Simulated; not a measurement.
# Ni2Fe2Se4, PBE0: a self-consistent calculation at fixed positions

Program: an electronic-structure code (development build), plane waves with its own PAW datasets. The cell is a known structure type with other elements put in, at an estimated volume. It was generated, and needn't be a real material.

## Input

Lengths are in Å, energies in eV and positions fractional. Keys for the starting density, mixing and convergence are left out.

```yaml
crystal:
  lattice:
    - [0.0, 5.492891, 0.0]
    - [5.492891, 0.0, 0.0]
    - [2.746445, 2.746445, -5.479606]
  atoms:
    - { symbol: Ni, position: [0.0, 0.0, 0.0] }
    - { symbol: Ni, position: [0.75, 0.25, 0.5] }
    - { symbol: Fe, position: [0.5, 0.5, 0.0] }
    - { symbol: Fe, position: [0.25, 0.75, 0.5] }
    - { symbol: Se, position: [0.375, 0.4107, 0.75] }
    - { symbol: Se, position: [0.5893, 0.125, 0.25] }
    - { symbol: Se, position: [0.875, 0.8393, 0.75] }
    - { symbol: Se, position: [0.1607, 0.625, 0.25] }
kpoints:
  mp_grid: { grid: [2, 2, 2], shift: [0, 0, 0] }
magnetization:
  spin_polarized: false
scf:
  occupations: { method: fermi_dirac }
hamiltonian:
  pseudopotentials: { kind: paw }
  xc: pbe0
basis:
  ecutwfc: 420
```

## Result

The hybrid ran on the mesh above. Its free energy and density were then corrected to a 4×4×4 mesh, by adding the change that a PBE run showed between the two meshes.

- Free energy: -42512.4347 eV per cell, -5314.0543 eV per atom (its zero depends on the PAW datasets)
- Valence electrons: 132
- k-points at the start of the run: 4
- Spin: not polarised

Electrons near each atom are the smooth valence density's integral over a sphere (radii in Å: Ni 1.38, Fe 1.40, Se 1.40). The spheres may overlap, only waves up to 11 Å⁻¹ are summed, and the values aren't ionic charges.

| Atom | Electrons |
|---|---|
| Ni 1 | 17.43 |
| Ni 2 | 17.43 |
| Fe 3 | 16.04 |
| Fe 4 | 16.04 |
| Se 5 | 15.21 |
| Se 6 | 15.21 |
| Se 7 | 15.21 |
| Se 8 | 15.21 |

Long-wave Fourier components of the smooth valence density, as its integral over the cell times exp(-iG·r), in electrons:

| h k l | d, Å | Re | Im |
|---|---|---|---|
| 0 1 0 | 4.911 | -2.09 | 2.09 |
| 0 1 1 | 4.911 | -2.09 | -2.09 |
| 1 0 0 | 4.911 | -2.09 | -2.09 |
| 1 0 1 | 4.911 | -2.09 | 2.09 |
| 1 1 0 | 3.169 | 51.5 | 43.7 |
| 1 1 2 | 3.169 | 51.5 | -43.7 |
| 1 -1 -1 | 3.169 | 51.5 | -43.7 |
| 1 -1 1 | 3.169 | 51.5 | 43.7 |
| 0 1 2 | 3.042 | 5.68 | -5.68 |
| 0 1 -1 | 3.042 | 5.68 | 5.68 |
| 1 0 2 | 3.042 | 5.68 | 5.68 |
| 1 0 -1 | 3.042 | 5.68 | -5.68 |
| 0 2 1 | 2.746 | 9.01 | 0.00 |
| 2 0 1 | 2.746 | 9.01 | 0.00 |

This state isn't known to be the ground state.
